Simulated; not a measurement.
# KTmTe2, PBE: a self-consistent calculation at fixed positions

Program: an electronic-structure code (development build), plane waves with its own PAW datasets. The cell is a known structure type with other elements put in, then strained and with its atoms displaced. It was generated, and needn't be a real material.

## Input

Lengths are in Å, energies in eV and positions fractional. Keys for the starting density, mixing and convergence are left out.

```yaml
crystal:
  lattice:
    - [2.157525, 3.674352, 0.023059]
    - [-2.102706, 3.642703, 0.072315]
    - [-0.108632, -2.338002, 7.807628]
  atoms:
    - { symbol: K, position: [0.489451, 0.522938, 0.484393] }
    - { symbol: Tm, position: [0.994483, 0.984587, 0.996497] }
    - { symbol: Te, position: [0.264329, 0.26917, 0.796282] }
    - { symbol: Te, position: [0.750243, 0.718138, 0.211125] }
kpoints:
  mp_grid: { grid: [5, 5, 3], shift: [0.0, 0.0, 0.5] }
magnetization:
  spin_polarized: false
scf:
  occupations: { method: fermi_dirac }
  lower_state_search: "off"
hamiltonian:
  pseudopotentials: { kind: paw }
  xc: pbe
basis:
  ecutwfc: 420
```

## Result

- Free energy: -28413.5649 eV per cell, -7103.3912 eV per atom (its zero depends on the PAW datasets)
- Energy extrapolated to zero smearing: -28413.3695 eV per cell
- Valence electrons: 64
- k-points at the start of the run: 38
- Spin: not polarised

Electrons near each atom are the smooth valence density's integral over a sphere (radii in Å: K 1.40, Tm 1.40, Te 1.40). The spheres may overlap, only waves up to 11 Å⁻¹ are summed, and the values aren't ionic charges.

| Atom | Electrons |
|---|---|
| K 1 | 7.88 |
| Tm 2 | 20.97 |
| Te 3 | 14.26 |
| Te 4 | 14.27 |

Long-wave Fourier components of the smooth valence density, as its integral over the cell times exp(-iG·r), in electrons:

| h k l | d, Å | Re | Im |
|---|---|---|---|
| 0 0 1 | 7.836 | 21.2 | -0.50 |
| 0 0 2 | 3.918 | 4.09 | 2.91 |
| 1 0 0 | 3.656 | 10.5 | 0.27 |
| 0 1 0 | 3.631 | 7.93 | 2.39 |
| 1 1 -1 | 3.599 | 10.0 | 2.89 |
| 1 0 -1 | 3.541 | 1.90 | 0.51 |
| 1 1 0 | 3.518 | 1.67 | 1.93 |
| 0 1 -1 | 3.459 | 1.41 | -1.42 |
| 0 1 1 | 3.152 | 39.2 | 1.97 |
| 1 0 1 | 3.124 | 39.8 | 0.47 |
| 1 1 -2 | 3.069 | 39.0 | 0.75 |
| 1 1 1 | 2.924 | 2.03 | 2.54 |
| 1 0 -2 | 2.920 | 1.94 | 0.48 |
| 0 1 -2 | 2.841 | 4.16 | 1.84 |

This state isn't known to be the ground state.
